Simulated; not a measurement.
# Au2Ag2Ge2O8, r2SCAN: a self-consistent calculation at fixed positions

Program: an electronic-structure code (development build), plane waves with its own PAW datasets. The cell is a known structure type with other elements put in, then strained and with its atoms displaced. It was generated, and needn't be a real material.

## Input

Lengths are in Å, energies in eV and positions fractional. Keys for the starting density, mixing and convergence are left out.

```yaml
crystal:
  lattice:
    - [-0.058391, 5.490234, -0.068545]
    - [4.852249, -2.797194, 0.096436]
    - [0.4607, 0.081374, -6.962305]
  atoms:
    - { symbol: Au, position: [0.984095, 0.986019, 0.482399] }
    - { symbol: Au, position: [0.990266, 0.982283, 0.012876] }
    - { symbol: Ag, position: [0.634018, 0.283769, 0.26645] }
    - { symbol: Ag, position: [0.371726, 0.73585, 0.770992] }
    - { symbol: Ge, position: [0.677991, 0.37261, 0.744049] }
    - { symbol: Ge, position: [0.312622, 0.607506, 0.260895] }
    - { symbol: O, position: [0.333155, 0.263947, 0.770853] }
    - { symbol: O, position: [0.043375, 0.70938, 0.244418] }
    - { symbol: O, position: [0.909446, 0.726808, 0.773864] }
    - { symbol: O, position: [0.207994, 0.282542, 0.24742] }
    - { symbol: O, position: [0.478268, 0.747507, 0.456255] }
    - { symbol: O, position: [0.744584, 0.228429, 0.562358] }
    - { symbol: O, position: [0.788062, 0.250009, 0.944769] }
    - { symbol: O, position: [0.539035, 0.750856, 0.075139] }
kpoints:
  mp_grid: { grid: [4, 4, 3], shift: [0.5, 0.5, 0.5] }
magnetization:
  spin_polarized: false
scf:
  occupations: { method: fermi_dirac }
  lower_state_search: "off"
hamiltonian:
  pseudopotentials: { kind: paw }
  xc: r2scan
basis:
  ecutwfc: 500
```

## Result

- Free energy: -54673.8042 eV per cell, -3905.2717 eV per atom (its zero depends on the PAW datasets)
- Energy extrapolated to zero smearing: -54673.6326 eV per cell
- Valence electrons: 152
- k-points at the start of the run: 24
- Spin: not polarised

Electrons near each atom are the smooth valence density's integral over a sphere (radii in Å: Au 1.40, Ag 1.40, Ge 1.40, O 0.95). The spheres may overlap, only waves up to 11 Å⁻¹ are summed, and the values aren't ionic charges.

| Atom | Electrons |
|---|---|
| Au 1 | 17.55 |
| Au 2 | 17.60 |
| Ag 3 | 17.89 |
| Ag 4 | 17.82 |
| Ge 5 | 15.56 |
| Ge 6 | 16.10 |
| O 7 | 5.71 |
| O 8 | 5.61 |
| O 9 | 5.69 |
| O 10 | 5.86 |
| O 11 | 5.78 |
| O 12 | 5.76 |
| O 13 | 5.63 |
| O 14 | 5.81 |

Long-wave Fourier components of the smooth valence density, as its integral over the cell times exp(-iG·r), in electrons:

| h k l | d, Å | Re | Im |
|---|---|---|---|
| 0 0 1 | 6.966 | 0.73 | -3.38 |
| 1 -1 0 | 4.816 | 2.84 | 1.89 |
| 0 1 0 | 4.816 | 5.72 | 2.20 |
| 1 0 0 | 4.722 | -1.68 | 5.34 |
| 0 1 1 | 4.064 | -6.67 | 4.71 |
| 1 0 1 | 3.998 | -3.26 | -5.44 |
| 1 -1 -1 | 3.971 | -2.62 | 4.29 |
| 1 -1 1 | 3.952 | 7.66 | -3.10 |
| 0 1 -1 | 3.866 | 6.71 | 1.78 |
| 1 0 -1 | 3.825 | 8.02 | 2.79 |
| 0 0 2 | 3.483 | -26.4 | 8.35 |
| 0 1 2 | 2.897 | 41.6 | 1.74 |
| 1 0 2 | 2.869 | 37.1 | 13.4 |
| 1 -1 -2 | 2.829 | 28.9 | 16.8 |

This state isn't known to be the ground state.
